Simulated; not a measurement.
# CsZn4As3, PBE: a self-consistent calculation at fixed positions

Program: an electronic-structure code (development build), plane waves with its own PAW datasets. The cell is a slab in vacuum. It was generated, and needn't be a real material.

## Input

Lengths are in Å, energies in eV and positions fractional. Keys for the starting density, mixing and convergence are left out.

```yaml
crystal:
  lattice:
    - [5.925388, 0.0, 0.0]
    - [0.277994, -10.468828, 0.0]
    - [0.0, 0.0, 18.14269758]
  atoms:
    - { symbol: Cs, position: [0.114846, 0.503828, 0.45723344] }
    - { symbol: Zn, position: [0.878936, 0.16163, 0.54304865] }
    - { symbol: Zn, position: [0.383984, 0.148182, 0.54366428] }
    - { symbol: Zn, position: [0.879528, 0.844246, 0.5420504] }
    - { symbol: Zn, position: [0.379352, 0.843579, 0.54285823] }
    - { symbol: As, position: [0.627661, 0.284949, 0.46057533] }
    - { symbol: As, position: [0.633993, 0.722951, 0.45633572] }
    - { symbol: As, position: [0.12414, 0.00544, 0.45641733] }
kpoints:
  mp_grid: { grid: [3, 2, 1], shift: [0.0, 0.0, 0.0] }
magnetization:
  spin_polarized: false
scf:
  occupations: { method: fermi_dirac }
hamiltonian:
  pseudopotentials: { kind: paw }
  xc: pbe
basis:
  ecutwfc: 420
efield:
  axis: 3
  dipole_correction: true
```

## Result

- Free energy: -33511.6822 eV per cell, -4188.9603 eV per atom (its zero depends on the PAW datasets)
- Energy extrapolated to zero smearing: -33511.5897 eV per cell
- Valence electrons: 102
- k-points at the start of the run: 4
- Spin: not polarised

Electrons near each atom are the smooth valence density's integral over a sphere (radii in Å: Cs 1.40, Zn 1.40, As 1.40). The spheres may overlap, only waves up to 11 Å⁻¹ are summed, and the values aren't ionic charges.

| Atom | Electrons |
|---|---|
| Cs 1 | 6.69 |
| Zn 2 | 11.03 |
| Zn 3 | 10.99 |
| Zn 4 | 10.99 |
| Zn 5 | 11.00 |
| As 6 | 13.84 |
| As 7 | 13.85 |
| As 8 | 13.74 |

Long-wave Fourier components of the smooth valence density, as its integral over the cell times exp(-iG·r), in electrons:

| h k l | d, Å | Re | Im |
|---|---|---|---|
| 0 0 1 | 18.143 | -97.0 | -1.37 |
| 0 1 0 | 10.469 | 26.7 | -0.05 |
| 0 0 2 | 9.071 | 82.9 | 2.30 |
| 0 1 1 | 9.068 | -25.1 | 6.39 |
| 0 1 -1 | 9.068 | -25.9 | -6.16 |
| 0 1 2 | 6.856 | 21.5 | -11.9 |
| 0 1 -2 | 6.856 | 22.8 | 11.3 |
| 0 0 3 | 6.048 | -62.8 | -2.48 |
| 1 0 0 | 5.923 | -4.32 | 6.41 |
| 1 0 1 | 5.631 | 5.64 | -5.45 |
| 1 0 -1 | 5.631 | 2.76 | -7.00 |
| 0 1 3 | 5.237 | -16.4 | 15.7 |
| 0 1 -3 | 5.237 | -17.8 | -14.7 |
| 0 2 0 | 5.234 | -20.7 | -0.02 |

This state isn't known to be the ground state.
